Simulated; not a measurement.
# NaO3Fe2, HSE06: a self-consistent calculation at fixed positions

Program: an electronic-structure code (development build), plane waves with its own PAW datasets. The cell matches entry 1529899 of the Crystallography Open Database, at 1.004 times its volume per atom.

## Input

Lengths are in Å, energies in eV and positions fractional. Keys for the starting density, mixing and convergence are left out.

```yaml
crystal:
  lattice:
    - [3.050854, 0.0, 0.0]
    - [-1.525427, 2.642118, 0.0]
    - [0.0, 0.0, 7.787838]
  atoms:
    - { symbol: Na, position: [0.0, 0.0, 0.5] }
    - { symbol: O, position: [0.33333, 0.66667, 0.665] }
    - { symbol: O, position: [0.66667, 0.33333, 0.335] }
    - { symbol: O, position: [0.0, 0.0, 0.0] }
    - { symbol: Fe, position: [0.33333, 0.66667, 0.1647] }
    - { symbol: Fe, position: [0.66667, 0.33333, 0.8353] }
kpoints:
  mp_grid: { grid: [4, 4, 1], shift: [0, 0, 0] }
magnetization:
  spin_polarized: false
scf:
  occupations: { method: fermi_dirac }
hamiltonian:
  pseudopotentials: { kind: paw }
  xc: hse06
basis:
  ecutwfc: 420
```

## Result

The hybrid ran on the mesh above. Its free energy and density were then corrected to a 7×7×3 mesh, by adding the change that a PBE run showed between the two meshes.

- Free energy: -12141.6818 eV per cell, -2023.6136 eV per atom (its zero depends on the PAW datasets)
- Valence electrons: 59
- k-points at the start of the run: 4
- Spin: not polarised

Electrons near each atom are the smooth valence density's integral over a sphere (radii in Å: Na 1.40, O 0.95, Fe 1.40). The spheres may overlap, only waves up to 11 Å⁻¹ are summed, and the values aren't ionic charges.

| Atom | Electrons |
|---|---|
| Na 1 | 8.92 |
| O 2 | 5.59 |
| O 3 | 5.59 |
| O 4 | 5.67 |
| Fe 5 | 15.33 |
| Fe 6 | 15.33 |

Long-wave Fourier components of the smooth valence density, as its integral over the cell times exp(-iG·r), in electrons:

| h k l | d, Å | Re | Im |
|---|---|---|---|
| 0 0 1 | 7.788 | 6.65 | 0.00 |
| 0 0 2 | 3.894 | -4.76 | 0.00 |
| 1 0 0 | 2.642 | -4.18 | 0.00 |
| 1 -1 0 | 2.642 | -4.18 | 0.00 |
| 0 1 0 | 2.642 | -4.18 | 0.00 |
| 0 0 3 | 2.596 | -15.0 | 0.00 |
| 1 0 1 | 2.502 | -14.7 | 0.00 |
| 1 0 -1 | 2.502 | 3.75 | 0.00 |
| 1 -1 1 | 2.502 | 3.75 | 0.00 |
| 1 -1 -1 | 2.502 | -14.7 | 0.00 |
| 0 1 1 | 2.502 | 3.75 | 0.00 |
| 0 1 -1 | 2.502 | -14.7 | 0.00 |
| 1 0 2 | 2.186 | -3.95 | 0.00 |
| 1 0 -2 | 2.186 | 33.9 | 0.00 |

A later search on this cell and these settings reached a state 13 meV per atom lower, so the state above isn't the ground state.
